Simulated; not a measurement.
# SrF6Cr, PBEsol with spin-orbit coupling: a self-consistent calculation at fixed positions

Program: an electronic-structure code (development build), plane waves with its own PAW datasets. The cell is strained, with displaced atoms. It was generated, and needn't be a real material.

## Input

Lengths are in Å, energies in eV and positions fractional. Keys for the starting density, mixing and convergence are left out.

```yaml
crystal:
  lattice:
    - [3.596571, 2.12103, 2.262727]
    - [-3.600082, 2.043905, 2.337369]
    - [-0.068548, -4.226333, 2.355127]
  atoms:
    - { symbol: Sr, position: [0.503566, 0.489318, 0.497823] }
    - { symbol: F, position: [0.301363, 0.919602, 0.266622] }
    - { symbol: F, position: [0.258949, 0.281194, 0.897742] }
    - { symbol: F, position: [0.90959, 0.259884, 0.246563] }
    - { symbol: F, position: [0.701103, 0.121683, 0.728753] }
    - { symbol: F, position: [0.103956, 0.748987, 0.748597] }
    - { symbol: F, position: [0.745628, 0.749757, 0.105638] }
    - { symbol: Cr, position: [0.981666, 0.004439, 0.008957], spin: 3, spin_axis: [-0.01417, -0.87344, 0.48673] }
kpoints:
  mp_grid: { grid: [4, 4, 4], shift: [0.0, 0.0, 0.0] }
magnetization:
  noncollinear: true
  spin_orbit: true
scf:
  occupations: { method: gaussian, width: 0.0467 }
hamiltonian:
  pseudopotentials: { kind: paw_fr }
  xc: pbesol
basis:
  ecutwfc: 420
```

## Result

- Free energy: -11651.4942 eV per cell, -1456.4368 eV per atom (its zero depends on the PAW datasets)
- Energy extrapolated to zero smearing: -11651.4929 eV per cell
- Valence electrons: 66
- k-points at the start of the run: 64
- Spin: spinor wavefunctions
- Total spin moment of the cell: about (-0.8, 0.3, 1.8) μB

Electrons near each atom are the smooth valence density's integral over a sphere (radii in Å: Sr 1.40, F 0.96, Cr 1.40). The spheres may overlap, only waves up to 11 Å⁻¹ are summed, and the values aren't ionic charges. The spin moments are the program's own, under a smooth weight round each atom that overlaps its neighbours', so an atom can show some of a neighbour's spin and they needn't add up to the total.

| Atom | Electrons | Spin moment (x, y, z), μB |
|---|---|---|
| Sr 1 | 7.91 | 0.00, 0.00, 0.00 |
| F 2 | 6.68 | -0.05, 0.02, 0.11 |
| F 3 | 6.68 | -0.04, 0.01, 0.08 |
| F 4 | 6.77 | -0.10, 0.04, 0.21 |
| F 5 | 6.69 | -0.05, 0.02, 0.11 |
| F 6 | 6.69 | -0.05, 0.02, 0.10 |
| F 7 | 6.75 | -0.10, 0.03, 0.20 |
| Cr 8 | 15.62 | -0.73, 0.25, 1.55 |

Long-wave Fourier components of the smooth valence density, as its integral over the cell times exp(-iG·r), in electrons:

| h k l | d, Å | Re | Im |
|---|---|---|---|
| 0 0 1 | 4.712 | 13.2 | -0.75 |
| 0 1 0 | 4.646 | 13.1 | -2.00 |
| 1 0 0 | 4.611 | 10.4 | 0.91 |
| 1 0 -1 | 3.664 | 13.0 | 1.61 |
| 0 1 -1 | 3.597 | 11.2 | 1.92 |
| 1 -1 0 | 3.597 | 10.5 | 0.80 |
| 0 1 1 | 3.079 | 14.2 | -1.56 |
| 1 1 0 | 3.023 | 12.4 | 1.37 |
| 1 0 1 | 3.020 | 16.4 | 0.09 |
| 1 -1 -1 | 2.901 | 11.8 | 4.14 |
| 1 1 -1 | 2.853 | 15.4 | -0.29 |
| 1 -1 1 | 2.819 | 15.7 | 0.97 |
| 0 0 2 | 2.356 | -4.97 | -1.38 |
| 0 2 0 | 2.323 | -4.58 | 1.55 |

This state isn't known to be the ground state.
